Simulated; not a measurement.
# Rh4Ti4As4, RPBE: a self-consistent calculation at fixed positions

Program: an electronic-structure code (development build), plane waves with its own PAW datasets. The cell is a slab in vacuum. It was generated, and needn't be a real material.

## Input

Lengths are in Å, energies in eV and positions fractional. Keys for the starting density, mixing and convergence are left out.

```yaml
crystal:
  lattice:
    - [7.334535, 0.0, 0.0]
    - [0.244061, 6.443392, 0.0]
    - [0.0, 0.0, 19.35551844]
  atoms:
    - { symbol: Rh, position: [0.095461, 0.874845, 0.44938569] }
    - { symbol: Rh, position: [0.596508, 0.628947, 0.55694507] }
    - { symbol: Rh, position: [0.449458, 0.392587, 0.45984411] }
    - { symbol: Rh, position: [0.964802, 0.164242, 0.56084876] }
    - { symbol: Ti, position: [0.706756, 0.008266, 0.46292438] }
    - { symbol: Ti, position: [0.21529, 0.537287, 0.54569501] }
    - { symbol: Ti, position: [0.83128, 0.461411, 0.4451098] }
    - { symbol: Ti, position: [0.311228, 0.018324, 0.55277995] }
    - { symbol: As, position: [0.12875, 0.263232, 0.45683307] }
    - { symbol: As, position: [0.614524, 0.258451, 0.55241915] }
    - { symbol: As, position: [0.401081, 0.724321, 0.43915124] }
    - { symbol: As, position: [0.866679, 0.780016, 0.55786215] }
kpoints:
  mp_grid: { grid: [3, 3, 1], shift: [0.5, 0.5, 0.0] }
magnetization:
  spin_polarized: false
scf:
  occupations: { method: fermi_dirac }
  lower_state_search: "off"
hamiltonian:
  pseudopotentials: { kind: paw }
  xc: rpbe
efield:
  axis: 3
  dipole_correction: true
basis:
  ecutwfc: 420
```

## Result

- Free energy: -55103.8236 eV per cell, -4591.9853 eV per atom (its zero depends on the PAW datasets)
- Energy extrapolated to zero smearing: -55103.5363 eV per cell
- Valence electrons: 176
- k-points at the start of the run: 5
- Spin: not polarised

Electrons near each atom are the smooth valence density's integral over a sphere (radii in Å: Rh 1.40, Ti 1.40, As 1.40). The spheres may overlap, only waves up to 11 Å⁻¹ are summed, and the values aren't ionic charges.

| Atom | Electrons |
|---|---|
| Rh 1 | 16.19 |
| Rh 2 | 16.40 |
| Rh 3 | 16.68 |
| Rh 4 | 16.22 |
| Ti 5 | 10.72 |
| Ti 6 | 10.72 |
| Ti 7 | 10.60 |
| Ti 8 | 10.61 |
| As 9 | 14.37 |
| As 10 | 14.46 |
| As 11 | 14.38 |
| As 12 | 14.26 |

Long-wave Fourier components of the smooth valence density, as its integral over the cell times exp(-iG·r), in electrons:

| h k l | d, Å | Re | Im |
|---|---|---|---|
| 0 0 1 | 19.355 | -165 | 3.75 |
| 0 0 2 | 9.678 | 133 | -6.19 |
| 1 0 0 | 7.329 | -1.76 | -0.79 |
| 1 0 1 | 6.854 | -7.20 | 1.74 |
| 1 0 -1 | 6.854 | 10.9 | 0.36 |
| 0 0 3 | 6.452 | -88.3 | 6.52 |
| 0 1 0 | 6.443 | -4.75 | -2.96 |
| 0 1 1 | 6.114 | 6.25 | 5.46 |
| 0 1 -1 | 6.114 | 2.83 | 1.36 |
| 1 0 2 | 5.843 | 14.2 | -2.79 |
| 1 0 -2 | 5.843 | -18.5 | -0.71 |
| 0 1 2 | 5.363 | -6.71 | -8.20 |
| 0 1 -2 | 5.363 | -1.18 | -0.98 |
| 1 1 0 | 4.933 | 24.9 | -6.22 |

This state isn't known to be the ground state.
